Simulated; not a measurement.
# MgCNi3, PBE: a self-consistent calculation at fixed positions

Program: an electronic-structure code (development build), plane waves with its own PAW datasets. The cell is disordered. It was generated, and needn't be a real material.

## Input

Lengths are in Å, energies in eV and positions fractional. Keys for the starting density, mixing and convergence are left out.

```yaml
crystal:
  lattice:
    - [4.726028, 0.472709, -0.474865]
    - [-0.037865, 3.274959, 0.05172]
    - [-1.483769, -0.322754, 4.060101]
  atoms:
    - { symbol: Mg, position: [0.611074, 0.074142, 0.852686] }
    - { symbol: C, position: [0.933429, 0.124953, 0.484276] }
    - { symbol: Ni, position: [0.223916, 0.148574, 0.246536] }
    - { symbol: Ni, position: [0.043641, 0.636167, 0.809109] }
    - { symbol: Ni, position: [0.59559, 0.605648, 0.274641] }
kpoints:
  mp_grid: { grid: [4, 6, 5], shift: [0.0, 0.5, 0.0] }
magnetization:
  spin_polarized: false
scf:
  occupations: { method: fermi_dirac }
  lower_state_search: "off"
hamiltonian:
  pseudopotentials: { kind: paw }
  xc: pbe
basis:
  ecutwfc: 420
```

## Result

- Free energy: -19692.0694 eV per cell, -3938.4139 eV per atom (its zero depends on the PAW datasets)
- Energy extrapolated to zero smearing: -19692.0176 eV per cell
- Valence electrons: 68
- k-points at the start of the run: 60
- Spin: not polarised

Electrons near each atom are the smooth valence density's integral over a sphere (radii in Å: Mg 1.40, C 1.06, Ni 1.38). The spheres may overlap, only waves up to 11 Å⁻¹ are summed, and the values aren't ionic charges.

| Atom | Electrons |
|---|---|
| Mg 1 | 9.24 |
| C 2 | 3.56 |
| Ni 3 | 17.83 |
| Ni 4 | 17.96 |
| Ni 5 | 17.93 |

Long-wave Fourier components of the smooth valence density, as its integral over the cell times exp(-iG·r), in electrons:

| h k l | d, Å | Re | Im |
|---|---|---|---|
| 1 0 0 | 4.278 | 1.19 | -4.27 |
| 0 0 1 | 3.893 | 5.39 | -9.95 |
| 1 0 -1 | 3.830 | 7.57 | -19.4 |
| 0 1 0 | 3.263 | -3.64 | 2.99 |
| 1 1 0 | 2.685 | -11.3 | -4.36 |
| 1 1 -1 | 2.590 | 30.3 | 12.4 |
| 0 1 -1 | 2.526 | 9.86 | 2.24 |
| 1 -1 0 | 2.513 | 7.29 | -8.47 |
| 0 1 1 | 2.476 | -7.81 | 0.72 |
| 1 0 1 | 2.403 | -4.02 | 13.9 |
| 1 -1 -1 | 2.390 | -9.88 | 33.4 |
| 2 0 -1 | 2.359 | 6.26 | -22.6 |
| 1 0 -2 | 2.164 | 5.65 | 6.49 |
| 2 0 0 | 2.139 | 4.89 | -24.5 |

This state isn't known to be the ground state.
